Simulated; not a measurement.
# Sn2Cd2Se8Li4, r2SCAN: a self-consistent calculation at fixed positions

Program: an electronic-structure code (development build), plane waves with its own PAW datasets. The cell is a known structure type with other elements put in, at an estimated volume, with no exact symmetry. It was generated, and needn't be a real material.

## Input

Lengths are in Å, energies in eV and positions fractional. Keys for the starting density, mixing and convergence are left out.

```yaml
crystal:
  lattice:
    - [8.14395088, -0.27442585, -0.03770387]
    - [-0.24037624, 7.45827902, 0.0258521]
    - [-0.03075091, 0.02407218, 6.87362994]
  atoms:
    - { symbol: Sn, position: [0.47885, 0.169815, 0.818573] }
    - { symbol: Sn, position: [0.022686, 0.825461, 0.328501] }
    - { symbol: Cd, position: [0.489931, 0.838696, 0.299958] }
    - { symbol: Cd, position: [0.015464, 0.176194, 0.801949] }
    - { symbol: Se, position: [0.485622, 0.1902, 0.172647] }
    - { symbol: Se, position: [0.012585, 0.836756, 0.661806] }
    - { symbol: Se, position: [0.519821, 0.853371, 0.699865] }
    - { symbol: Se, position: [0.043888, 0.184084, 0.234069] }
    - { symbol: Se, position: [0.240332, 0.326191, 0.677936] }
    - { symbol: Se, position: [0.221512, 0.655917, 0.163295] }
    - { symbol: Se, position: [0.723047, 0.363438, 0.700402] }
    - { symbol: Se, position: [0.763822, 0.691597, 0.182878] }
    - { symbol: Li, position: [0.297149, 0.360159, 0.32867] }
    - { symbol: Li, position: [0.259821, 0.694663, 0.797984] }
    - { symbol: Li, position: [0.736665, 0.357692, 0.298559] }
    - { symbol: Li, position: [0.767622, 0.678845, 0.811749] }
kpoints:
  mp_grid: { grid: [3, 3, 3], shift: [0.0, 0.5, 0.5] }
magnetization:
  spin_polarized: false
scf:
  occupations: { method: fermi_dirac }
  lower_state_search: "off"
hamiltonian:
  pseudopotentials: { kind: paw }
  xc: r2scan
basis:
  ecutwfc: 500
```

## Result

- Free energy: -73271.6316 eV per cell, -4579.4770 eV per atom (its zero depends on the PAW datasets)
- Energy extrapolated to zero smearing: -73271.6316 eV per cell
- Valence electrons: 208
- k-points at the start of the run: 14
- Spin: not polarised

Electrons near each atom are the smooth valence density's integral over a sphere (radii in Å: Sn 1.40, Cd 1.40, Se 1.40, Li 1.40). The spheres may overlap, only waves up to 11 Å⁻¹ are summed, and the values aren't ionic charges.

| Atom | Electrons |
|---|---|
| Sn 1 | 12.33 |
| Sn 2 | 12.44 |
| Cd 3 | 18.63 |
| Cd 4 | 18.78 |
| Se 5 | 15.18 |
| Se 6 | 15.27 |
| Se 7 | 15.08 |
| Se 8 | 14.96 |
| Se 9 | 15.32 |
| Se 10 | 15.17 |
| Se 11 | 15.06 |
| Se 12 | 15.14 |
| Li 13 | 2.98 |
| Li 14 | 2.75 |
| Li 15 | 2.59 |
| Li 16 | 2.81 |

Long-wave Fourier components of the smooth valence density, as its integral over the cell times exp(-iG·r), in electrons:

| h k l | d, Å | Re | Im |
|---|---|---|---|
| 1 0 0 | 8.131 | 1.05 | -11.1 |
| 0 1 0 | 7.446 | 22.4 | -1.13 |
| 0 0 1 | 6.873 | -1.96 | 0.39 |
| 1 -1 0 | 5.681 | 6.32 | -0.90 |
| 1 1 0 | 5.320 | -11.7 | -8.26 |
| 1 0 -1 | 5.272 | -0.30 | -6.30 |
| 1 0 1 | 5.226 | -9.16 | 6.35 |
| 0 1 1 | 5.067 | 32.3 | -11.5 |
| 0 1 -1 | 5.034 | -40.0 | -13.1 |
| 1 -1 -1 | 4.403 | -3.90 | -6.53 |
| 1 -1 1 | 4.355 | -3.41 | 4.70 |
| 1 1 -1 | 4.209 | -8.08 | -3.12 |
| 1 1 1 | 4.205 | 1.04 | 8.92 |
| 2 0 0 | 4.065 | 41.0 | -17.4 |

This state isn't known to be the ground state.
